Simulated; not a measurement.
# Cd2Ge4Au8, PBE: a self-consistent calculation at fixed positions

Program: an electronic-structure code (development build), plane waves with its own PAW datasets. The cell is a known structure type with other elements put in, then strained and with its atoms displaced. It was generated, and needn't be a real material.

## Input

Lengths are in Å, energies in eV and positions fractional. Keys for the starting density, mixing and convergence are left out.

```yaml
crystal:
  lattice:
    - [-0.049453, 5.276895, 5.140473]
    - [5.258066, 0.043179, 5.047842]
    - [5.416823, 5.34302, -0.115577]
  atoms:
    - { symbol: Cd, position: [0.999197, 0.994347, 0.998821] }
    - { symbol: Cd, position: [0.235903, 0.287656, 0.238921] }
    - { symbol: Ge, position: [0.620489, 0.640531, 0.625604] }
    - { symbol: Ge, position: [0.091531, 0.661198, 0.647207] }
    - { symbol: Ge, position: [0.611132, 0.62515, 0.122391] }
    - { symbol: Ge, position: [0.610929, 0.114071, 0.627857] }
    - { symbol: Au, position: [0.38493, 0.38046, 0.383305] }
    - { symbol: Au, position: [0.441715, 0.837706, 0.851859] }
    - { symbol: Au, position: [0.415858, 0.38991, 0.81374] }
    - { symbol: Au, position: [0.879379, 0.405942, 0.866826] }
    - { symbol: Au, position: [0.823994, 0.377013, 0.395389] }
    - { symbol: Au, position: [0.863536, 0.899348, 0.81374] }
    - { symbol: Au, position: [0.427343, 0.838648, 0.379781] }
    - { symbol: Au, position: [0.826805, 0.842084, 0.453201] }
kpoints:
  mp_grid: { grid: [3, 3, 3], shift: [0.5, 0.0, 0.5] }
magnetization:
  spin_polarized: false
scf:
  occupations: { method: fermi_dirac }
  lower_state_search: "off"
hamiltonian:
  pseudopotentials: { kind: paw }
  xc: pbe
basis:
  ecutwfc: 420
```

## Result

- Free energy: -138875.0120 eV per cell, -9919.6437 eV per atom (its zero depends on the PAW datasets)
- Energy extrapolated to zero smearing: -138874.9230 eV per cell
- Valence electrons: 248
- k-points at the start of the run: 14
- Spin: not polarised

Electrons near each atom are the smooth valence density's integral over a sphere (radii in Å: Cd 1.40, Ge 1.40, Au 1.40). The spheres may overlap, only waves up to 11 Å⁻¹ are summed, and the values aren't ionic charges.

| Atom | Electrons |
|---|---|
| Cd 1 | 18.95 |
| Cd 2 | 19.07 |
| Ge 3 | 14.13 |
| Ge 4 | 13.47 |
| Ge 5 | 13.28 |
| Ge 6 | 13.73 |
| Au 7 | 18.06 |
| Au 8 | 18.17 |
| Au 9 | 18.00 |
| Au 10 | 18.05 |
| Au 11 | 17.99 |
| Au 12 | 18.20 |
| Au 13 | 17.97 |
| Au 14 | 18.28 |

Long-wave Fourier components of the smooth valence density, as its integral over the cell times exp(-iG·r), in electrons:

| h k l | d, Å | Re | Im |
|---|---|---|---|
| 0 0 1 | 6.210 | -16.6 | 20.4 |
| 1 0 0 | 6.109 | -17.5 | 21.1 |
| 1 1 1 | 6.030 | -4.79 | -9.17 |
| 0 1 0 | 5.967 | -11.0 | 13.2 |
| 0 1 1 | 5.358 | -11.2 | 4.48 |
| 1 0 1 | 5.287 | -2.92 | -3.96 |
| 1 1 0 | 5.149 | -3.98 | 1.50 |
| 1 1 2 | 3.803 | 36.0 | -8.70 |
| 1 0 -1 | 3.788 | 40.3 | -12.5 |
| 1 -1 0 | 3.726 | 35.7 | 12.5 |
| 0 1 -1 | 3.696 | 33.0 | -13.5 |
| 2 1 1 | 3.682 | 31.3 | -4.78 |
| 1 2 1 | 3.641 | 29.2 | 4.30 |
| 0 1 2 | 3.271 | 32.5 | 17.1 |

This state isn't known to be the ground state.
